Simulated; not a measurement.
# Te6RhCs, PBE: a self-consistent calculation at fixed positions

Program: an electronic-structure code (development build), plane waves with its own PAW datasets. The cell is a known structure type with other elements put in, then strained and with its atoms displaced. It was generated, and needn't be a real material.

## Input

Lengths are in Å, energies in eV and positions fractional. Keys for the starting density, mixing and convergence are left out.

```yaml
crystal:
  lattice:
    - [4.852119, 2.886406, 3.398249]
    - [-4.834305, 2.833358, 3.416792]
    - [-0.037034, -5.771191, 3.450498]
  atoms:
    - { symbol: Te, position: [0.195864, 0.899339, 0.265795] }
    - { symbol: Te, position: [0.303224, 0.157209, 0.905332] }
    - { symbol: Te, position: [0.923877, 0.273702, 0.200366] }
    - { symbol: Te, position: [0.821338, 0.044634, 0.697871] }
    - { symbol: Te, position: [0.703949, 0.8079, 0.075025] }
    - { symbol: Te, position: [0.09506, 0.710199, 0.81276] }
    - { symbol: Rh, position: [0.016308, 0.982992, 0.008589] }
    - { symbol: Cs, position: [0.504175, 0.52565, 0.489263] }
kpoints:
  mp_grid: { grid: [3, 3, 3], shift: [0.5, 0.5, 0.0] }
magnetization:
  spin_polarized: false
scf:
  occupations: { method: fermi_dirac, width: 0.0118 }
  lower_state_search: "off"
hamiltonian:
  pseudopotentials: { kind: paw }
  xc: pbe
basis:
  ecutwfc: 420
```

## Result

- Free energy: -53948.2540 eV per cell, -6743.5318 eV per atom (its zero depends on the PAW datasets)
- Energy extrapolated to zero smearing: -53948.2524 eV per cell
- Valence electrons: 122
- k-points at the start of the run: 14
- Spin: not polarised

Electrons near each atom are the smooth valence density's integral over a sphere (radii in Å: Te 1.40, Rh 1.40, Cs 1.40). The spheres may overlap, only waves up to 11 Å⁻¹ are summed, and the values aren't ionic charges.

| Atom | Electrons |
|---|---|
| Te 1 | 14.44 |
| Te 2 | 14.16 |
| Te 3 | 14.14 |
| Te 4 | 14.10 |
| Te 5 | 14.12 |
| Te 6 | 14.26 |
| Rh 7 | 17.97 |
| Cs 8 | 6.69 |

Long-wave Fourier components of the smooth valence density, as its integral over the cell times exp(-iG·r), in electrons:

| h k l | d, Å | Re | Im |
|---|---|---|---|
| 0 0 1 | 6.638 | 36.4 | -0.91 |
| 1 0 0 | 6.514 | 34.5 | -3.16 |
| 0 1 0 | 6.500 | 40.3 | 8.21 |
| 1 0 -1 | 4.970 | 16.7 | -2.98 |
| 0 1 -1 | 4.923 | 23.8 | 1.84 |
| 1 -1 0 | 4.843 | 18.6 | -2.21 |
| 0 1 1 | 4.408 | 20.4 | 5.17 |
| 1 1 0 | 4.392 | 20.8 | -0.91 |
| 1 0 1 | 4.384 | 18.7 | -5.01 |
| 1 1 -1 | 3.964 | 21.0 | 2.20 |
| 1 -1 -1 | 3.933 | 13.8 | -9.62 |
| 1 -1 1 | 3.893 | 18.5 | -4.83 |
| 1 1 1 | 3.422 | -39.6 | -5.63 |
| 0 0 2 | 3.319 | -8.56 | -2.47 |

This state isn't known to be the ground state.
